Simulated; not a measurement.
# Y4Ni2O8, r2SCAN: a self-consistent calculation at fixed positions

Program: an electronic-structure code (development build), plane waves with its own PAW datasets. The cell is a known structure type with other elements put in, then strained and with its atoms displaced. It was generated, and needn't be a real material.

## Input

Lengths are in Å, energies in eV and positions fractional. Keys for the starting density, mixing and convergence are left out.

```yaml
crystal:
  lattice:
    - [-5.267146, 0.003498, -0.002802]
    - [0.00363, -5.471848, -0.001983]
    - [2.636727, 0.000401, 5.924318]
  atoms:
    - { symbol: "Y", position: [0.371733, 0.007227, 0.735461] }
    - { symbol: "Y", position: [0.865441, 0.483169, 0.73122] }
    - { symbol: "Y", position: [0.649277, 0.004298, 0.276362] }
    - { symbol: "Y", position: [0.134575, 0.514444, 0.278507] }
    - { symbol: Ni, position: [0.006994, 0.002011, 0.003332] }
    - { symbol: Ni, position: [0.487561, 0.528489, 0.990458] }
    - { symbol: O, position: [0.748007, 0.775367, 0.969379] }
    - { symbol: O, position: [0.763365, 0.250085, 0.005738] }
    - { symbol: O, position: [0.254449, 0.254053, 0.028292] }
    - { symbol: O, position: [0.26268, 0.73193, 0.987302] }
    - { symbol: O, position: [0.176133, 0.923693, 0.339885] }
    - { symbol: O, position: [0.665551, 0.583811, 0.362744] }
    - { symbol: O, position: [0.826035, 0.080364, 0.621815] }
    - { symbol: O, position: [0.302614, 0.421392, 0.631357] }
kpoints:
  mp_grid: { grid: [4, 4, 3], shift: [0.5, 0.0, 0.0] }
magnetization:
  spin_polarized: false
scf:
  occupations: { method: fermi_dirac }
  lower_state_search: "off"
hamiltonian:
  pseudopotentials: { kind: paw }
  xc: r2scan
basis:
  ecutwfc: 500
```

## Result

- Free energy: -31695.5642 eV per cell, -2263.9689 eV per atom (its zero depends on the PAW datasets)
- Energy extrapolated to zero smearing: -31695.4944 eV per cell
- Valence electrons: 128
- k-points at the start of the run: 24
- Spin: not polarised

Electrons near each atom are the smooth valence density's integral over a sphere (radii in Å: Y 1.40, Ni 1.38, O 0.95). The spheres may overlap, only waves up to 11 Å⁻¹ are summed, and the values aren't ionic charges.

| Atom | Electrons |
|---|---|
| Y 1 | 8.81 |
| Y 2 | 8.86 |
| Y 3 | 8.91 |
| Y 4 | 8.90 |
| Ni 5 | 18.81 |
| Ni 6 | 18.90 |
| O 7 | 5.83 |
| O 8 | 5.78 |
| O 9 | 5.78 |
| O 10 | 5.93 |
| O 11 | 5.69 |
| O 12 | 5.67 |
| O 13 | 5.71 |
| O 14 | 5.70 |

Long-wave Fourier components of the smooth valence density, as its integral over the cell times exp(-iG·r), in electrons:

| h k l | d, Å | Re | Im |
|---|---|---|---|
| 0 0 1 | 5.923 | 36.0 | 0.09 |
| 0 1 0 | 5.472 | 0.50 | 1.88 |
| 1 0 -1 | 4.815 | 0.64 | -0.97 |
| 1 0 0 | 4.811 | 0.58 | -1.75 |
| 0 1 -1 | 4.021 | -5.62 | 4.66 |
| 0 1 1 | 4.018 | 7.41 | 1.11 |
| 1 -1 -1 | 3.616 | 20.3 | 3.80 |
| 1 -1 0 | 3.616 | 19.4 | 6.77 |
| 1 1 -1 | 3.613 | 19.2 | -1.47 |
| 1 1 0 | 3.610 | 21.1 | -0.99 |
| 1 0 -2 | 3.161 | 1.90 | 2.93 |
| 1 0 1 | 3.158 | -1.51 | -3.47 |
| 0 0 2 | 2.962 | 21.7 | 2.49 |
| 1 -1 -2 | 2.737 | 27.8 | 6.27 |

This state isn't known to be the ground state.
